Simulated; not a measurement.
# CsClO3, r2SCAN: a self-consistent calculation at fixed positions

Program: an electronic-structure code (development build), plane waves with its own PAW datasets. The cell is strained, with displaced atoms. It was generated, and needn't be a real material.

## Input

Lengths are in Å, energies in eV and positions fractional. Keys for the starting density, mixing and convergence are left out.

```yaml
crystal:
  lattice:
    - [3.283713, 1.88829, 2.808748]
    - [-3.273448, 1.893586, 2.793195]
    - [0.009719, -3.785797, 2.803614]
  atoms:
    - { symbol: Cs, position: [0.028618, 0.993278, 0.977474] }
    - { symbol: Cl, position: [0.454807, 0.464259, 0.475104] }
    - { symbol: O, position: [0.534311, 0.108163, 0.484566] }
    - { symbol: O, position: [0.512061, 0.533761, 0.172948] }
    - { symbol: O, position: [0.18069, 0.522862, 0.54858] }
kpoints:
  mp_grid: { grid: [4, 4, 4], shift: [0.0, 0.5, 0.5] }
magnetization:
  spin_polarized: false
scf:
  occupations: { method: fermi_dirac }
  lower_state_search: "off"
hamiltonian:
  pseudopotentials: { kind: paw }
  xc: r2scan
basis:
  ecutwfc: 500
```

## Result

- Free energy: -8470.3828 eV per cell, -1694.0766 eV per atom (its zero depends on the PAW datasets)
- Energy extrapolated to zero smearing: -8470.3828 eV per cell
- Valence electrons: 34
- k-points at the start of the run: 32
- Spin: not polarised

Electrons near each atom are the smooth valence density's integral over a sphere (radii in Å: Cs 1.40, Cl 1.28, O 0.95). The spheres may overlap, only waves up to 11 Å⁻¹ are summed, and the values aren't ionic charges.

| Atom | Electrons |
|---|---|
| Cs 1 | 6.68 |
| Cl 2 | 9.15 |
| O 3 | 5.63 |
| O 4 | 5.93 |
| O 5 | 6.15 |

Long-wave Fourier components of the smooth valence density, as its integral over the cell times exp(-iG·r), in electrons:

| h k l | d, Å | Re | Im |
|---|---|---|---|
| 1 0 0 | 4.711 | -7.75 | -5.55 |
| 0 0 1 | 4.706 | -7.38 | -3.63 |
| 0 1 0 | 4.697 | -5.53 | -2.35 |
| 1 0 1 | 3.386 | 9.27 | 9.81 |
| 1 1 0 | 3.376 | 7.09 | 8.09 |
| 0 1 1 | 3.371 | 6.01 | 7.11 |
| 0 1 -1 | 3.280 | 5.22 | 0.40 |
| 1 -1 0 | 3.279 | 4.75 | 1.83 |
| 1 0 -1 | 3.275 | 5.62 | -2.67 |
| 1 1 1 | 2.802 | 4.04 | -13.0 |
| 1 -1 1 | 2.695 | 6.75 | -5.79 |
| 1 1 -1 | 2.688 | 7.17 | -5.39 |
| 1 -1 -1 | 2.685 | 7.97 | 2.15 |
| 2 0 0 | 2.355 | 7.64 | -4.46 |

This state isn't known to be the ground state.
